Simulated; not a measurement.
# SrMnF3, a composed functional: a self-consistent calculation at fixed positions

Program: an electronic-structure code (development build), plane waves with its own PAW datasets. The cell is a known structure type with other elements put in, at an estimated volume. It was generated, and needn't be a real material.

## Input

Lengths are in Å, energies in eV and positions fractional. Keys for the starting density, mixing and convergence are left out.

```yaml
crystal:
  lattice:
    - [3.875131, 0.0, 0.0]
    - [0.0, 3.875131, 0.0]
    - [0.0, 0.0, 3.875131]
  atoms:
    - { symbol: Sr, position: [0.5, 0.5, 0.5] }
    - { symbol: Mn, position: [0.0, 0.0, 0.0], spin: 4.5 }
    - { symbol: F, position: [0.5, 0.0, 0.0] }
    - { symbol: F, position: [0.0, 0.5, 0.0] }
    - { symbol: F, position: [0.0, 0.0, 0.5] }
kpoints:
  mp_grid: { grid: [5, 5, 5], shift: [0, 0, 0] }
magnetization:
  spin_polarized: true
scf:
  occupations: { method: fermi_dirac, width: 0.0606 }
hamiltonian:
  pseudopotentials: { kind: paw }
  xc: { preset: r2scan0, exx: 0.323 }
basis:
  ecutwfc: 500
```

## Result

- Free energy: -9887.9693 eV per cell, -1977.5939 eV per atom (its zero depends on the PAW datasets)
- Energy extrapolated to zero smearing: -9887.9692 eV per cell
- Valence electrons: 46
- k-points at the start of the run: 10
- Spin: collinear
- Total spin moment of the cell: about 5.9 μB

Electrons near each atom are the smooth valence density's integral over a sphere (radii in Å: Sr 1.40, Mn 1.40, F 0.96). The spheres may overlap, only waves up to 11 Å⁻¹ are summed, and the values aren't ionic charges. The spin moments are the program's own, from other spheres that don't overlap.

| Atom | Electrons | Spin moment, μB |
|---|---|---|
| Sr 1 | 8.19 | 0.25 |
| Mn 2 | 15.30 | 4.10 |
| F 3 | 6.88 | 0.11 |
| F 4 | 6.88 | 0.11 |
| F 5 | 6.88 | 0.11 |

Long-wave Fourier components of the smooth valence density, as its integral over the cell times exp(-iG·r), in electrons:

| h k l | d, Å | Re | Im |
|---|---|---|---|
| 0 0 1 | 3.875 | 11.7 | 0.00 |
| 0 1 0 | 3.875 | 11.7 | 0.00 |
| 1 0 0 | 3.875 | 11.7 | 0.00 |
| 0 1 1 | 2.740 | 8.72 | 0.00 |
| 0 1 -1 | 2.740 | 8.72 | 0.00 |
| 1 0 1 | 2.740 | 8.72 | 0.00 |
| 1 0 -1 | 2.740 | 8.72 | 0.00 |
| 1 1 0 | 2.740 | 8.72 | 0.00 |
| 1 -1 0 | 2.740 | 8.72 | 0.00 |
| 1 1 1 | 2.237 | -7.89 | 0.00 |
| 1 1 -1 | 2.237 | -7.89 | 0.00 |
| 1 -1 1 | 2.237 | -7.89 | 0.00 |
| 1 -1 -1 | 2.237 | -7.89 | 0.00 |
| 0 0 2 | 1.938 | 21.4 | 0.00 |

This state isn't known to be the ground state.
